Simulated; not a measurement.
# Zn3Sc, r2SCAN: a self-consistent calculation at fixed positions

Program: an electronic-structure code (development build), plane waves with its own PAW datasets. The cell is a known structure type with other elements put in, then strained and with its atoms displaced. It was generated, and needn't be a real material.

## Input

Lengths are in Å, energies in eV and positions fractional. Keys for the starting density, mixing and convergence are left out.

```yaml
crystal:
  lattice:
    - [3.945018, -0.001687, 0.012446]
    - [-0.001687, 3.923265, 0.069123]
    - [0.012446, 0.069123, 3.901715]
  atoms:
    - { symbol: Zn, position: [0.987198, 0.52143, 0.49821] }
    - { symbol: Zn, position: [0.472693, 0.996445, 0.493009] }
    - { symbol: Zn, position: [0.497891, 0.493287, 0.985993] }
    - { symbol: Sc, position: [0.036753, 0.033216, 0.011143] }
kpoints:
  mp_grid: { grid: [5, 5, 5], shift: [0.5, 0.5, 0.0] }
magnetization:
  spin_polarized: false
scf:
  occupations: { method: fermi_dirac, width: 0.0718 }
  lower_state_search: "off"
hamiltonian:
  pseudopotentials: { kind: paw }
  xc: r2scan
basis:
  ecutwfc: 500
```

## Result

- Free energy: -12118.2370 eV per cell, -3029.5593 eV per atom (its zero depends on the PAW datasets)
- Energy extrapolated to zero smearing: -12118.2164 eV per cell
- Valence electrons: 47
- k-points at the start of the run: 63
- Spin: not polarised

Electrons near each atom are the smooth valence density's integral over a sphere (radii in Å: Zn 1.40, Sc 1.40). The spheres may overlap, only waves up to 11 Å⁻¹ are summed, and the values aren't ionic charges.

| Atom | Electrons |
|---|---|
| Zn 1 | 11.45 |
| Zn 2 | 11.48 |
| Zn 3 | 11.47 |
| Sc 4 | 9.76 |

Long-wave Fourier components of the smooth valence density, as its integral over the cell times exp(-iG·r), in electrons:

| h k l | d, Å | Re | Im |
|---|---|---|---|
| 1 0 0 | 3.945 | -1.96 | -2.80 |
| 0 1 0 | 3.921 | -1.95 | -0.52 |
| 0 0 1 | 3.900 | -1.94 | -0.23 |
| 0 1 1 | 2.815 | -2.43 | -4.25 |
| 1 -1 0 | 2.783 | -1.94 | -3.31 |
| 1 0 1 | 2.782 | -2.62 | -1.56 |
| 1 1 0 | 2.780 | -2.63 | -3.18 |
| 1 0 -1 | 2.765 | -2.34 | 0.14 |
| 0 1 -1 | 2.718 | -2.38 | -1.42 |
| 1 1 1 | 2.296 | 25.1 | 0.08 |
| 1 -1 -1 | 2.288 | 25.7 | 1.58 |
| 1 -1 1 | 2.243 | 25.2 | 2.89 |
| 1 1 -1 | 2.233 | 25.0 | -1.30 |
| 2 0 0 | 1.972 | 22.0 | 1.50 |

This state isn't known to be the ground state.
